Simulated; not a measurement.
# Pd3BPr, PBE +U: a self-consistent calculation at fixed positions

Program: an electronic-structure code (development build), plane waves with its own PAW datasets. The cell is a known structure type with other elements put in, then strained and with its atoms displaced. It was generated, and needn't be a real material.

## Input

Lengths are in Å, energies in eV and positions fractional. Keys for the starting density, mixing and convergence are left out.

```yaml
crystal:
  lattice:
    - [4.085316, -0.112361, -0.037956]
    - [-0.112361, 3.77924, 0.066229]
    - [-0.048084, 0.083901, 5.1732]
  atoms:
    - { symbol: Pd, position: [0.031596, 0.452689, 0.527274] }
    - { symbol: Pd, position: [0.465897, 0.035653, 0.551544] }
    - { symbol: B, position: [0.52979, 0.566635, 0.640309] }
    - { symbol: Pr, position: [0.983522, 0.054765, 0.047419] }
    - { symbol: Pd, position: [0.521356, 0.509421, 0.135863] }
kpoints:
  mp_grid: { grid: [5, 5, 4], shift: [0.5, 0.0, 0.5] }
magnetization:
  spin_polarized: true
scf:
  occupations: { method: fermi_dirac }
hamiltonian:
  pseudopotentials: { kind: paw }
  xc: pbe
  hubbard:
    projectors: all-electron-ortho-atomic
    sites:
      - { species: Pd, l: d, u_eff: 3.69 }
      - { species: Pr, l: f, u_eff: 6.6 }
basis:
  ecutwfc: 420
```

## Result

- Free energy: -28005.8872 eV per cell, -5601.1774 eV per atom (its zero depends on the PAW datasets)
- Energy extrapolated to zero smearing: -28005.8637 eV per cell
- Valence electrons: 70
- k-points at the start of the run: 50
- Spin: collinear
- Total spin moment of the cell: about 2.0 μB

Electrons near each atom are the smooth valence density's integral over a sphere (radii in Å: Pd 1.40, B 1.15, Pr 1.40). The spheres may overlap, only waves up to 11 Å⁻¹ are summed, and the values aren't ionic charges. The spin moments are the program's own, from other spheres that don't overlap.

| Atom | Electrons | Spin moment, μB |
|---|---|---|
| Pd 1 | 17.70 | 0.00 |
| Pd 2 | 17.92 | 0.00 |
| B 3 | 3.18 | 0.00 |
| Pr 4 | 10.46 | 1.96 |
| Pd 5 | 17.57 | -0.01 |

Long-wave Fourier components of the smooth valence density, as its integral over the cell times exp(-iG·r), in electrons:

| h k l | d, Å | Re | Im |
|---|---|---|---|
| 0 0 1 | 5.170 | -12.2 | -5.07 |
| 1 0 0 | 4.080 | -8.02 | -2.70 |
| 0 1 0 | 3.773 | -8.08 | -7.92 |
| 1 0 -1 | 3.230 | -4.36 | 1.89 |
| 1 0 1 | 3.176 | 0.52 | 10.8 |
| 0 1 1 | 3.097 | -0.75 | 12.4 |
| 0 1 -1 | 3.001 | -2.70 | -3.94 |
| 1 -1 0 | 2.852 | -2.97 | 2.29 |
| 1 1 0 | 2.695 | -5.32 | -4.74 |
| 0 0 2 | 2.585 | 19.8 | -23.2 |
| 1 -1 -1 | 2.537 | 26.6 | 12.7 |
| 1 -1 1 | 2.459 | 26.3 | -11.6 |
| 1 1 1 | 2.402 | 26.2 | -13.1 |
| 1 1 -1 | 2.378 | 28.2 | 11.1 |

This state isn't known to be the ground state. An open f shell has many self-consistent states, and a run often ends in a higher one.
